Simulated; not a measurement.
# I2Li6Na, a composed functional: a self-consistent calculation at fixed positions

Program: an electronic-structure code (development build), plane waves with its own PAW datasets. The cell is a crystal's, with a point defect. It was generated, and needn't be a real material.

## Input

Lengths are in Å, energies in eV and positions fractional. Keys for the starting density, mixing and convergence are left out.

```yaml
crystal:
  lattice:
    - [4.885288, 0.0086, -0.016331]
    - [0.797586, 5.070213, 0.00837]
    - [1.501873, 2.175782, 7.063795]
  atoms:
    - { symbol: I, position: [0.180079, 0.503175, 0.188409] }
    - { symbol: I, position: [0.819587, 0.501713, 0.805585] }
    - { symbol: Li, position: [0.867473, 0.204557, 0.141384] }
    - { symbol: Li, position: [0.13946, 0.797015, 0.854379] }
    - { symbol: Li, position: [0.218977, 0.230601, 0.469299] }
    - { symbol: Li, position: [0.778656, 0.771527, 0.540374] }
    - { symbol: Li, position: [0.467983, 0.783911, 0.200285] }
    - { symbol: Li, position: [0.522162, 0.248773, 0.792293] }
    - { symbol: Na, position: [0.756853, 0.363452, 0.397664] }
kpoints:
  mp_grid: { grid: [4, 4, 3], shift: [0.5, 0.0, 0.5] }
magnetization:
  spin_polarized: false
scf:
  occupations: { method: fermi_dirac }
  lower_state_search: "off"
hamiltonian:
  pseudopotentials: { kind: paw }
  xc: { exchange: { b88: 0.89, pbe: 0.11 }, correlation: lyp }
total_charge: 2
basis:
  ecutwfc: 420
```

## Result

- Free energy: -17785.4190 eV per cell, -1976.1577 eV per atom (its zero depends on the PAW datasets)
- Energy extrapolated to zero smearing: -17785.3623 eV per cell
- Valence electrons: 59
- k-points at the start of the run: 24
- Spin: not polarised

Electrons near each atom are the smooth valence density's integral over a sphere (radii in Å: I 1.40, Li 1.40, Na 1.40). The spheres may overlap, only waves up to 11 Å⁻¹ are summed, and the values aren't ionic charges.

| Atom | Electrons |
|---|---|
| I 1 | 15.33 |
| I 2 | 15.29 |
| Li 3 | 2.76 |
| Li 4 | 2.65 |
| Li 5 | 2.98 |
| Li 6 | 3.15 |
| Li 7 | 2.85 |
| Li 8 | 2.96 |
| Na 9 | 8.64 |

Long-wave Fourier components of the smooth valence density, as its integral over the cell times exp(-iG·r), in electrons:

| h k l | d, Å | Re | Im |
|---|---|---|---|
| 0 0 1 | 7.064 | 3.81 | -4.53 |
| 0 1 0 | 4.842 | -29.8 | -5.50 |
| 1 0 0 | 4.765 | 11.0 | 7.62 |
| 0 1 1 | 4.694 | -8.88 | 7.26 |
| 1 0 1 | 4.273 | -12.8 | -6.69 |
| 1 1 1 | 3.745 | 10.3 | 0.91 |
| 1 0 -1 | 3.692 | 18.2 | -5.93 |
| 1 1 0 | 3.584 | -4.65 | -4.74 |
| 0 1 -1 | 3.535 | -1.20 | 2.24 |
| 0 0 2 | 3.532 | -15.8 | 5.76 |
| 0 1 2 | 3.367 | 20.4 | -5.74 |
| 1 -1 0 | 3.235 | -14.1 | -4.39 |
| 1 1 2 | 3.089 | 17.9 | 4.07 |
| 1 0 2 | 3.077 | -18.5 | 1.51 |

This state isn't known to be the ground state.
